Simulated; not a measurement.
# ScF6Rb2Mo, PBE: a self-consistent calculation at fixed positions

Program: an electronic-structure code (development build), plane waves with its own PAW datasets. The cell is a known structure type with other elements put in, then strained and with its atoms displaced. It was generated, and needn't be a real material.

## Input

Lengths are in Å, energies in eV and positions fractional. Keys for the starting density, mixing and convergence are left out.

```yaml
crystal:
  lattice:
    - [0.000157, 6.066753, -0.000427]
    - [6.066638, 0.000157, 0.003586]
    - [3.030858, 3.033758, -4.295932]
  atoms:
    - { symbol: Sc, position: [0.008779, 0.002788, 0.990199] }
    - { symbol: F, position: [0.202066, 0.214643, 0.571083] }
    - { symbol: F, position: [0.763976, 0.770011, 0.445086] }
    - { symbol: F, position: [0.243903, 0.193385, 0.003482] }
    - { symbol: F, position: [0.20208, 0.766494, 0.99447] }
    - { symbol: F, position: [0.7782, 0.812992, 0.992541] }
    - { symbol: F, position: [0.795537, 0.227411, 0.007731] }
    - { symbol: Rb, position: [0.253225, 0.749966, 0.50044] }
    - { symbol: Rb, position: [0.758436, 0.247833, 0.494086] }
    - { symbol: Mo, position: [0.512553, 0.504375, 0.984402] }
kpoints:
  mp_grid: { grid: [4, 4, 4], shift: [0.0, 0.0, 0.0] }
magnetization:
  spin_polarized: false
scf:
  occupations: { method: gaussian, width: 0.1289 }
  lower_state_search: "off"
hamiltonian:
  pseudopotentials: { kind: paw }
  xc: pbe
basis:
  ecutwfc: 420
```

## Result

- Free energy: -18482.6673 eV per cell, -1848.2667 eV per atom (its zero depends on the PAW datasets)
- Energy extrapolated to zero smearing: -18482.6068 eV per cell
- Valence electrons: 85
- k-points at the start of the run: 36
- Spin: not polarised

Electrons near each atom are the smooth valence density's integral over a sphere (radii in Å: Sc 1.40, F 0.96, Rb 1.40, Mo 1.40). The spheres may overlap, only waves up to 11 Å⁻¹ are summed, and the values aren't ionic charges.

| Atom | Electrons |
|---|---|
| Sc 1 | 11.76 |
| F 2 | 6.78 |
| F 3 | 6.75 |
| F 4 | 6.76 |
| F 5 | 6.77 |
| F 6 | 6.79 |
| F 7 | 6.76 |
| Rb 8 | 7.47 |
| Rb 9 | 7.47 |
| Mo 10 | 12.31 |

Long-wave Fourier components of the smooth valence density, as its integral over the cell times exp(-iG·r), in electrons:

| h k l | d, Å | Re | Im |
|---|---|---|---|
| 0 1 0 | 4.959 | 6.20 | 0.21 |
| 1 0 1 | 4.957 | 5.38 | -0.07 |
| 1 0 0 | 4.956 | 5.40 | 0.62 |
| 0 1 1 | 4.954 | 5.44 | -0.46 |
| 0 0 1 | 4.298 | 19.9 | 1.95 |
| 1 1 1 | 4.290 | 19.9 | 2.39 |
| 1 -1 0 | 4.290 | 19.6 | -0.04 |
| 1 -1 1 | 3.038 | 13.1 | 0.02 |
| 1 1 0 | 3.037 | 13.7 | -2.00 |
| 1 1 2 | 3.035 | 13.3 | 1.33 |
| 1 -1 -1 | 3.035 | 13.0 | -4.06 |
| 2 0 1 | 3.033 | 13.9 | 1.85 |
| 0 2 1 | 3.033 | 14.6 | 1.17 |
| 0 1 -1 | 2.592 | -0.68 | -0.25 |

This state isn't known to be the ground state.
